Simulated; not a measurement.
# BaF8B2HSnGaCa, r2SCAN: a self-consistent calculation at fixed positions

Program: an electronic-structure code (development build), plane waves with its own PAW datasets. The cell is a stack of two films. It was generated, and needn't be a real material.

## Input

Lengths are in Å, energies in eV and positions fractional. Keys for the starting density, mixing and convergence are left out.

```yaml
crystal:
  lattice:
    - [4.845138, 0.070595, -0.234729]
    - [0.068186, 4.520792, 0.070448]
    - [-0.491558, 0.15274, 10.044712]
  atoms:
    - { symbol: Ba, position: [0.019347, 0.795456, 0.455153] }
    - { symbol: F, position: [0.167358, 0.279169, 0.567536] }
    - { symbol: F, position: [0.895807, 0.271395, 0.316044] }
    - { symbol: F, position: [0.925805, 0.772149, 0.173989] }
    - { symbol: F, position: [0.641431, 0.286212, 0.11498] }
    - { symbol: F, position: [0.59105, 0.017088, 0.555421] }
    - { symbol: F, position: [0.486771, 0.06978, 0.304985] }
    - { symbol: F, position: [0.482179, 0.540554, 0.294189] }
    - { symbol: F, position: [0.577683, 0.493433, 0.566512] }
    - { symbol: B, position: [0.940271, 0.805005, 0.021655] }
    - { symbol: B, position: [0.608569, 0.274967, 0.245458] }
    - { symbol: H, position: [0.190664, 0.543919, 0.915366] }
    - { symbol: Sn, position: [0.689259, 0.042644, 0.803872] }
    - { symbol: Ga, position: [0.827521, 0.534738, 0.930665] }
    - { symbol: Ca, position: [0.201471, 0.558503, 0.687905] }
kpoints:
  mp_grid: { grid: [4, 4, 2], shift: [0.5, 0.0, 0.5] }
magnetization:
  spin_polarized: false
scf:
  occupations: { method: gaussian, width: 0.013 }
  lower_state_search: "off"
hamiltonian:
  pseudopotentials: { kind: paw }
  xc: r2scan
basis:
  ecutwfc: 500
```

## Result

- Free energy: -24424.7739 eV per cell, -1628.3183 eV per atom (its zero depends on the PAW datasets)
- Energy extrapolated to zero smearing: -24424.7739 eV per cell
- Valence electrons: 110
- k-points at the start of the run: 16
- Spin: not polarised

Electrons near each atom are the smooth valence density's integral over a sphere (radii in Å: Ba 1.40, F 0.96, B 1.15, H 0.66, Sn 1.40, Ga 1.40, Ca 1.40). The spheres may overlap, only waves up to 11 Å⁻¹ are summed, and the values aren't ionic charges.

| Atom | Electrons |
|---|---|
| Ba 1 | 7.37 |
| F 2 | 6.85 |
| F 3 | 6.84 |
| F 4 | 6.72 |
| F 5 | 6.90 |
| F 6 | 6.68 |
| F 7 | 6.96 |
| F 8 | 6.84 |
| F 9 | 6.70 |
| B 10 | 3.25 |
| B 11 | 6.48 |
| H 12 | 0.61 |
| Sn 13 | 12.19 |
| Ga 14 | 12.72 |
| Ca 15 | 9.22 |

Long-wave Fourier components of the smooth valence density, as its integral over the cell times exp(-iG·r), in electrons:

| h k l | d, Å | Re | Im |
|---|---|---|---|
| 0 0 1 | 10.005 | -10.6 | -0.91 |
| 0 0 2 | 5.003 | -5.00 | 0.46 |
| 1 0 0 | 4.826 | -3.89 | 24.6 |
| 1 0 -1 | 4.524 | 5.36 | 15.8 |
| 0 1 0 | 4.518 | -9.06 | -6.38 |
| 1 0 1 | 4.189 | 10.4 | 19.9 |
| 0 1 1 | 4.169 | -7.88 | 3.63 |
| 0 1 -1 | 4.067 | -1.35 | 6.13 |
| 1 0 -2 | 3.657 | 19.0 | -2.79 |
| 0 1 2 | 3.409 | -8.24 | 7.98 |
| 1 1 0 | 3.352 | -2.77 | 17.7 |
| 0 0 3 | 3.335 | -1.80 | 21.9 |
| 1 0 2 | 3.315 | -2.25 | 4.08 |
| 0 1 -2 | 3.299 | -5.44 | -0.43 |

This state isn't known to be the ground state.
